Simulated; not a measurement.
# Ru2O4, HSE06: a self-consistent calculation at fixed positions

Program: an electronic-structure code (development build), plane waves with its own PAW datasets. The cell is strained, with displaced atoms. It was generated, and needn't be a real material.

## Input

Lengths are in Å, energies in eV and positions fractional. Keys for the starting density, mixing and convergence are left out.

```yaml
crystal:
  lattice:
    - [4.529609, 0.039901, -0.081678]
    - [0.039901, 4.494203, -0.116768]
    - [-0.056396, -0.080624, 3.006564]
  atoms:
    - { symbol: Ru, position: [0.97902, 0.986907, 0.957667], spin: 2.0 }
    - { symbol: Ru, position: [0.48206, 0.498094, 0.546458], spin: -2.0 }
    - { symbol: O, position: [0.308383, 0.299358, 0.962917], spin: 0.0 }
    - { symbol: O, position: [0.20862, 0.82941, 0.512671], spin: 0.0 }
    - { symbol: O, position: [0.693893, 0.692867, 0.031237], spin: 0.0 }
    - { symbol: O, position: [0.79487, 0.19012, 0.437141], spin: 0.0 }
kpoints:
  mp_grid: { grid: [4, 4, 6], shift: [0, 0, 0] }
magnetization:
  spin_polarized: true
scf:
  occupations: { method: fermi_dirac }
hamiltonian:
  pseudopotentials: { kind: paw }
  xc: hse06
basis:
  ecutwfc: 420
```

## Result

- Free energy: -14024.5549 eV per cell, -2337.4258 eV per atom (its zero depends on the PAW datasets)
- Energy extrapolated to zero smearing: -14024.5541 eV per cell
- Valence electrons: 56
- k-points at the start of the run: 52
- Spin: collinear
- Total spin moment of the cell: about 0.0 μB

Electrons near each atom are the smooth valence density's integral over a sphere (radii in Å: Ru 1.40, O 0.95). The spheres may overlap, only waves up to 11 Å⁻¹ are summed, and the values aren't ionic charges. The spin moments are the program's own, from other spheres that don't overlap.

| Atom | Electrons | Spin moment, μB |
|---|---|---|
| Ru 1 | 16.03 | 0.95 |
| Ru 2 | 16.06 | -0.90 |
| O 3 | 5.85 | -0.12 |
| O 4 | 5.87 | 0.02 |
| O 5 | 5.84 | 0.02 |
| O 6 | 5.83 | 0.05 |

Long-wave Fourier components of the smooth valence density, as the integral over the cell of the density times exp(-iG·r), in electrons:

| h k l | d, Å | Re | Im |
|---|---|---|---|
| 1 0 0 | 4.527 | -0.93 | 0.24 |
| 0 1 0 | 4.489 | 0.95 | 0.49 |
| 1 1 0 | 3.214 | 21.6 | 2.59 |
| 1 -1 0 | 3.162 | 21.8 | 0.85 |
| 0 0 1 | 3.002 | 0.21 | 4.00 |
| 0 1 -1 | 2.558 | 9.95 | 1.26 |
| 1 0 -1 | 2.545 | 7.24 | 2.83 |
| 1 0 1 | 2.461 | 13.3 | 1.57 |
| 0 1 1 | 2.437 | 8.83 | -0.01 |
| 1 1 -1 | 2.266 | -10.5 | -1.53 |
| 2 0 0 | 2.263 | 2.27 | 3.61 |
| 0 2 0 | 2.244 | 3.83 | 1.58 |
| 1 -1 1 | 2.190 | 12.3 | 4.50 |
| 1 -1 -1 | 2.165 | 10.6 | -4.68 |

This state isn't known to be the ground state.
